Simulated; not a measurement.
# Ba2CaFN6, PBEsol: a self-consistent calculation at fixed positions

Program: an electronic-structure code (development build), plane waves with its own PAW datasets. The cell is a known structure type with other elements put in, then strained and with its atoms displaced. It was generated, and needn't be a real material.

## Input

Lengths are in Å, energies in eV and positions fractional. Keys for the starting density, mixing and convergence are left out.

```yaml
crystal:
  lattice:
    - [-0.010803, 4.057098, 4.039418]
    - [4.12968, -0.006524, 4.035139]
    - [4.143313, 4.066452, -0.020158]
  atoms:
    - { symbol: Ba, position: [0.241207, 0.241634, 0.255929] }
    - { symbol: Ba, position: [0.764627, 0.794761, 0.716829] }
    - { symbol: Ca, position: [0.983076, 0.0516, 0.975212] }
    - { symbol: F, position: [0.528811, 0.489863, 0.524438] }
    - { symbol: "N", position: [0.737768, 0.282622, 0.261761] }
    - { symbol: "N", position: [0.253418, 0.758938, 0.288925] }
    - { symbol: "N", position: [0.311166, 0.694402, 0.732803] }
    - { symbol: "N", position: [0.7384, 0.235018, 0.718509] }
    - { symbol: "N", position: [0.239377, 0.313839, 0.722622] }
    - { symbol: "N", position: [0.761209, 0.739687, 0.228334] }
kpoints:
  mp_grid: { grid: [4, 4, 4], shift: [0.5, 0.5, 0.5] }
magnetization:
  spin_polarized: false
scf:
  occupations: { method: cold, width: 0.0136 }
  lower_state_search: "off"
hamiltonian:
  pseudopotentials: { kind: paw }
  xc: pbesol
basis:
  ecutwfc: 420
```

## Result

- Free energy: -16572.3330 eV per cell, -1657.2333 eV per atom (its zero depends on the PAW datasets)
- Energy extrapolated to zero smearing: -16572.3328 eV per cell
- Valence electrons: 67
- k-points at the start of the run: 32
- Spin: not polarised

Electrons near each atom are the smooth valence density's integral over a sphere (radii in Å: Ba 1.40, Ca 1.40, F 0.96, N 1.02). The spheres may overlap, only waves up to 11 Å⁻¹ are summed, and the values aren't ionic charges.

| Atom | Electrons |
|---|---|
| Ba 1 | 7.47 |
| Ba 2 | 7.51 |
| Ca 3 | 9.26 |
| F 4 | 6.57 |
| N 5 | 4.43 |
| N 6 | 4.35 |
| N 7 | 4.40 |
| N 8 | 4.57 |
| N 9 | 4.42 |
| N 10 | 4.39 |

Long-wave Fourier components of the smooth valence density, as its integral over the cell times exp(-iG·r), in electrons:

| h k l | d, Å | Re | Im |
|---|---|---|---|
| 0 0 1 | 4.733 | -2.78 | 1.93 |
| 1 0 0 | 4.718 | 0.81 | 2.26 |
| 0 1 0 | 4.712 | -0.42 | -2.91 |
| 1 1 1 | 4.702 | -5.01 | 1.20 |
| 0 1 1 | 4.142 | 9.98 | -2.22 |
| 1 0 1 | 4.065 | 9.52 | -0.66 |
| 1 1 0 | 4.047 | 10.4 | 0.23 |
| 1 0 -1 | 2.903 | 10.8 | 1.26 |
| 1 1 2 | 2.902 | 11.1 | -0.10 |
| 1 -1 0 | 2.900 | 10.4 | 3.96 |
| 1 2 1 | 2.886 | 10.1 | -2.81 |
| 0 1 -1 | 2.874 | 9.67 | -0.67 |
| 2 1 1 | 2.862 | 10.0 | -3.86 |
| 0 1 2 | 2.494 | 1.43 | 1.53 |

This state isn't known to be the ground state.
